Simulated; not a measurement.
# Cl8SbI3, a composed functional: a self-consistent calculation at fixed positions

Program: an electronic-structure code (development build), plane waves with its own PAW datasets. The cell is a slab in vacuum. It was generated, and needn't be a real material.

## Input

Lengths are in Å, energies in eV and positions fractional. Keys for the starting density, mixing and convergence are left out.

```yaml
crystal:
  lattice:
    - [7.542758, 0.0, 0.0]
    - [0.260326, -7.071737, 0.0]
    - [0.0, 0.0, 23.39778255]
  atoms:
    - { symbol: Cl, position: [0.977727, 0.319245, 0.54077901] }
    - { symbol: Cl, position: [0.14478, 0.825184, 0.53784921] }
    - { symbol: Cl, position: [0.606452, 0.361584, 0.63671771] }
    - { symbol: Cl, position: [0.530961, 0.799175, 0.45120948] }
    - { symbol: Cl, position: [0.530304, 0.83544, 0.59882698] }
    - { symbol: Cl, position: [0.604858, 0.368371, 0.47451441] }
    - { symbol: Sb, position: [0.497047, 0.516377, 0.40034476] }
    - { symbol: I, position: [0.04381, 0.016977, 0.3966598] }
    - { symbol: I, position: [0.251799, 0.322026, 0.57854553] }
    - { symbol: I, position: [0.868985, 0.868671, 0.49161268] }
    - { symbol: Cl, position: [0.207698, 0.488851, 0.42823033] }
    - { symbol: Cl, position: [0.819908, 0.559013, 0.36328229] }
kpoints:
  mp_grid: { grid: [3, 3, 1], shift: [0.5, 0.0, 0.0] }
magnetization:
  spin_polarized: false
scf:
  occupations: { method: cold, width: 0.0138 }
  lower_state_search: "off"
hamiltonian:
  pseudopotentials: { kind: paw }
  xc:
    exchange: { pbe: { weight: 1.0, kappa: 1.037, mu: 0.2538 } }
    correlation: { pbe: { weight: 1.0, beta: 0.0359 } }
efield:
  axis: 3
  dipole_correction: true
basis:
  ecutwfc: 420
```

## Result

- Free energy: -37979.5175 eV per cell, -3164.9598 eV per atom (its zero depends on the PAW datasets)
- Energy extrapolated to zero smearing: -37979.5167 eV per cell
- Valence electrons: 122
- k-points at the start of the run: 5
- Spin: not polarised

Electrons near each atom are the smooth valence density's integral over a sphere (radii in Å: Cl 1.28, Sb 1.40, I 1.40). The spheres may overlap, only waves up to 11 Å⁻¹ are summed, and the values aren't ionic charges.

| Atom | Electrons |
|---|---|
| Cl 1 | 6.23 |
| Cl 2 | 6.14 |
| Cl 3 | 5.95 |
| Cl 4 | 6.26 |
| Cl 5 | 5.95 |
| Cl 6 | 6.35 |
| Sb 7 | 13.29 |
| I 8 | 14.97 |
| I 9 | 14.99 |
| I 10 | 14.90 |
| Cl 11 | 6.27 |
| Cl 12 | 6.15 |

Long-wave Fourier components of the smooth valence density, as the integral over the cell of the density times exp(-iG·r), in electrons:

| h k l | d, Å | Re | Im |
|---|---|---|---|
| 0 0 1 | 23.398 | -105 | -10.5 |
| 0 0 2 | 11.699 | 61.7 | 15.9 |
| 0 0 3 | 7.799 | -14.2 | -13.9 |
| 1 0 0 | 7.538 | 3.80 | -2.66 |
| 1 0 1 | 7.175 | 0.08 | -3.85 |
| 1 0 -1 | 7.175 | -10.2 | 9.86 |
| 0 1 0 | 7.072 | -9.45 | 0.92 |
| 0 1 1 | 6.769 | 15.7 | -1.26 |
| 0 1 -1 | 6.769 | -4.21 | -3.21 |
| 1 0 2 | 6.336 | -0.96 | 5.15 |
| 1 0 -2 | 6.336 | 17.1 | -9.96 |
| 0 1 2 | 6.052 | -12.5 | 4.29 |
| 0 1 -2 | 6.052 | 18.1 | 6.64 |
| 0 0 4 | 5.849 | -18.3 | 6.21 |

This state isn't known to be the ground state.
